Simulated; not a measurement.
# Cu2S4Mn2, a composed functional: a self-consistent calculation at fixed positions

Program: an electronic-structure code (development build), plane waves with its own PAW datasets. The cell is a known structure type with other elements put in, at an estimated volume. It was generated, and needn't be a real material.

## Input

Lengths are in Å, energies in eV and positions fractional. Keys for the starting density, mixing and convergence are left out.

```yaml
crystal:
  lattice:
    - [0.0, 5.570421, 0.0]
    - [5.570421, 0.0, 0.0]
    - [2.785211, 2.785211, -5.068493]
  atoms:
    - { symbol: Cu, position: [0.0, 0.0, 0.0] }
    - { symbol: Cu, position: [0.75, 0.25, 0.5] }
    - { symbol: S, position: [0.375, 0.415, 0.75] }
    - { symbol: S, position: [0.585, 0.125, 0.25] }
    - { symbol: S, position: [0.875, 0.835, 0.75] }
    - { symbol: S, position: [0.165, 0.625, 0.25] }
    - { symbol: Mn, position: [0.5, 0.5, 0.0] }
    - { symbol: Mn, position: [0.25, 0.75, 0.5] }
kpoints:
  mp_grid: { grid: [2, 2, 2], shift: [0, 0, 0] }
magnetization:
  spin_polarized: false
scf:
  occupations: { method: fermi_dirac, width: 0.1354 }
hamiltonian:
  pseudopotentials: { kind: paw }
  xc:
    exchange: hjs_pbesol
    correlation: pbesol
    exx: { coeff: 0.232, omega: 0.175 }
total_charge: 1
basis:
  ecutwfc: 420
```

## Result

The hybrid ran on the mesh above. Its free energy and density were then corrected to a 4×4×4 mesh, by adding the change that a PBEsol run showed between the two meshes.

- Free energy: -24513.4806 eV per cell, -3064.1851 eV per atom (its zero depends on the PAW datasets)
- Valence electrons: 91
- k-points at the start of the run: 4
- Spin: not polarised

Electrons near each atom are the smooth valence density's integral over a sphere (radii in Å: Cu 1.40, S 1.32, Mn 1.40). The spheres may overlap, only waves up to 11 Å⁻¹ are summed, and the values aren't ionic charges.

| Atom | Electrons |
|---|---|
| Cu 1 | 18.23 |
| Cu 2 | 18.23 |
| S 3 | 5.39 |
| S 4 | 5.39 |
| S 5 | 5.39 |
| S 6 | 5.39 |
| Mn 7 | 14.77 |
| Mn 8 | 14.77 |

Long-wave Fourier components of the smooth valence density, as its integral over the cell times exp(-iG·r), in electrons:

| h k l | d, Å | Re | Im |
|---|---|---|---|
| 0 1 0 | 4.882 | 2.69 | -2.69 |
| 0 1 1 | 4.882 | 2.69 | 2.69 |
| 1 0 0 | 4.882 | 2.69 | 2.69 |
| 1 0 1 | 4.882 | 2.69 | -2.69 |
| 1 1 0 | 3.110 | 50.6 | 10.7 |
| 1 -1 1 | 3.110 | 50.6 | 10.7 |
| 1 -1 -1 | 3.110 | 50.6 | -10.7 |
| 1 1 2 | 3.110 | 50.6 | -10.7 |
| 0 1 2 | 2.889 | 5.13 | -5.13 |
| 0 1 -1 | 2.889 | 5.13 | 5.13 |
| 1 0 2 | 2.889 | 5.13 | 5.13 |
| 1 0 -1 | 2.889 | 5.13 | -5.13 |
| 0 2 1 | 2.785 | 39.5 | 0.00 |
| 2 0 1 | 2.785 | 39.5 | 0.00 |

This state isn't known to be the ground state.
